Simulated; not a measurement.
# Re2O4, PBEsol +U: a self-consistent calculation at fixed positions

Program: an electronic-structure code (development build), plane waves with its own PAW datasets. The cell is a known structure type with other elements put in, at an estimated volume. It was generated, and needn't be a real material.

## Input

Lengths are in Å, energies in eV and positions fractional. Keys for the starting density, mixing and convergence are left out.

```yaml
crystal:
  lattice:
    - [4.68392453, 0.0, 0.0]
    - [0.0, 4.68392453, 0.0]
    - [0.0, 0.0, 3.07898564]
  atoms:
    - { symbol: Re, position: [0.0, 0.0, 0.0], spin: 3.0 }
    - { symbol: Re, position: [0.5, 0.5, 0.5], spin: 3.0 }
    - { symbol: O, position: [0.304, 0.304, 0.0] }
    - { symbol: O, position: [0.696, 0.696, 0.0] }
    - { symbol: O, position: [0.804, 0.196, 0.5] }
    - { symbol: O, position: [0.196, 0.804, 0.5] }
kpoints:
  mp_grid: { grid: [4, 4, 6], shift: [0.0, 0.0, 0.5] }
magnetization:
  spin_polarized: true
scf:
  occupations: { method: fermi_dirac, width: 0.0521 }
hamiltonian:
  pseudopotentials: { kind: paw }
  xc: pbesol
  hubbard:
    projectors: all-electron-ortho-atomic
    sites: [{ species: Re, l: d, u_eff: 2.11 }]
basis:
  ecutwfc: 420
```

## Result

- Free energy: -23711.4410 eV per cell, -3951.9068 eV per atom (its zero depends on the PAW datasets)
- Energy extrapolated to zero smearing: -23711.4347 eV per cell
- Valence electrons: 54
- k-points at the start of the run: 48 (the crystal's symmetry wasn't imposed)
- Spin: collinear
- Total spin moment of the cell: about 0.0 μB

Electrons near each atom are the smooth valence density's integral over a sphere (radii in Å: Re 1.40, O 0.95). The spheres may overlap, only waves up to 11 Å⁻¹ are summed, and the values aren't ionic charges. The spin moments are the program's own, from other spheres that don't overlap.

| Atom | Electrons | Spin moment, μB |
|---|---|---|
| Re 1 | 14.08 | -1.27 |
| Re 2 | 14.08 | 1.27 |
| O 3 | 5.79 | 0.06 |
| O 4 | 5.79 | 0.06 |
| O 5 | 5.79 | -0.06 |
| O 6 | 5.79 | -0.06 |

Long-wave Fourier components of the smooth valence density, as its integral over the cell times exp(-iG·r), in electrons:

| h k l | d, Å | Re | Im |
|---|---|---|---|
| 1 1 0 | 3.312 | 19.7 | 0.00 |
| 1 -1 0 | 3.312 | 19.7 | 0.00 |
| 0 1 1 | 2.573 | 8.34 | 0.00 |
| 0 1 -1 | 2.573 | 8.34 | 0.00 |
| 1 0 1 | 2.573 | 8.34 | 0.00 |
| 1 0 -1 | 2.573 | 8.34 | 0.00 |
| 0 2 0 | 2.342 | 0.77 | 0.00 |
| 2 0 0 | 2.342 | 0.77 | 0.00 |
| 1 1 1 | 2.255 | -12.4 | 0.00 |
| 1 1 -1 | 2.255 | -12.4 | 0.00 |
| 1 -1 1 | 2.255 | 12.4 | 0.00 |
| 1 -1 -1 | 2.255 | 12.4 | 0.00 |
| 1 2 0 | 2.095 | 7.59 | 0.00 |
| 1 -2 0 | 2.095 | -7.59 | 0.00 |

This state isn't known to be the ground state.
